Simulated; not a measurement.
# Si16, PBE: a self-consistent calculation at fixed positions

Program: an electronic-structure code (development build), plane waves with its own PAW datasets. The cell is disordered. It was generated, and needn't be a real material.

## Input

Lengths are in Å, energies in eV and positions fractional. Keys for the starting density, mixing and convergence are left out.

```yaml
crystal:
  lattice:
    - [7.337443, 0.009565, -0.626871]
    - [1.084565, 6.462738, -0.387322]
    - [-0.02996, 0.986436, 6.924309]
  atoms:
    - { symbol: Si, position: [0.736896, 0.83053, 0.163131] }
    - { symbol: Si, position: [0.343612, 0.906286, 0.871786] }
    - { symbol: Si, position: [0.651852, 0.390311, 0.602425] }
    - { symbol: Si, position: [0.442288, 0.970578, 0.366241] }
    - { symbol: Si, position: [0.797316, 0.471931, 0.977864] }
    - { symbol: Si, position: [0.580488, 0.310736, 0.22698] }
    - { symbol: Si, position: [0.273, 0.364856, 0.4306] }
    - { symbol: Si, position: [0.205218, 0.738273, 0.200899] }
    - { symbol: Si, position: [0.86554, 0.027315, 0.478234] }
    - { symbol: Si, position: [0.404963, 0.476858, 0.870789] }
    - { symbol: Si, position: [0.929428, 0.589576, 0.48004] }
    - { symbol: Si, position: [0.047562, 0.696633, 0.8368] }
    - { symbol: Si, position: [0.062112, 0.160921, 0.184442] }
    - { symbol: Si, position: [0.836266, 0.076201, 0.869586] }
    - { symbol: Si, position: [0.110797, 0.2834, 0.763036] }
    - { symbol: Si, position: [0.662819, 0.790394, 0.694011] }
kpoints:
  mp_grid: { grid: [3, 3, 3], shift: [0.0, 0.0, 0.5] }
magnetization:
  spin_polarized: false
scf:
  occupations: { method: fermi_dirac }
  lower_state_search: "off"
hamiltonian:
  pseudopotentials: { kind: paw }
  xc: pbe
basis:
  ecutwfc: 420
```

## Result

- Free energy: -10161.4004 eV per cell, -635.0875 eV per atom (its zero depends on the PAW datasets)
- Energy extrapolated to zero smearing: -10161.2545 eV per cell
- Valence electrons: 64
- k-points at the start of the run: 14
- Spin: not polarised

Electrons near each atom are the smooth valence density's integral over a sphere (radii in Å: Si 1.40). The spheres may overlap, only waves up to 11 Å⁻¹ are summed, and the values aren't ionic charges.

| Atom | Electrons |
|---|---|
| Si 1 | 2.92 |
| Si 2 | 2.87 |
| Si 3 | 3.01 |
| Si 4 | 2.94 |
| Si 5 | 3.07 |
| Si 6 | 2.95 |
| Si 7 | 2.98 |
| Si 8 | 2.91 |
| Si 9 | 2.96 |
| Si 10 | 2.95 |
| Si 11 | 3.02 |
| Si 12 | 3.08 |
| Si 13 | 2.93 |
| Si 14 | 3.09 |
| Si 15 | 3.00 |
| Si 16 | 3.07 |

Long-wave Fourier components of the smooth valence density, as its integral over the cell times exp(-iG·r), in electrons:

| h k l | d, Å | Re | Im |
|---|---|---|---|
| 1 0 0 | 7.217 | 2.51 | 3.59 |
| 0 0 1 | 6.934 | 1.01 | 1.76 |
| 0 1 0 | 6.438 | -0.85 | -0.09 |
| 1 1 0 | 5.299 | -0.25 | 1.10 |
| 1 0 -1 | 5.282 | 2.58 | -2.64 |
| 0 1 1 | 4.963 | -0.93 | -0.98 |
| 1 0 1 | 4.759 | -0.54 | 0.17 |
| 0 1 -1 | 4.506 | 1.09 | 4.73 |
| 1 -1 0 | 4.426 | 1.02 | 0.59 |
| 1 1 1 | 4.217 | 4.92 | -2.51 |
| 1 1 -1 | 4.204 | 2.45 | -2.09 |
| 1 -1 -1 | 3.973 | 0.83 | -1.01 |
| 2 0 0 | 3.608 | -2.17 | 0.63 |
| 1 -1 1 | 3.528 | -2.25 | 0.73 |

This state isn't known to be the ground state.
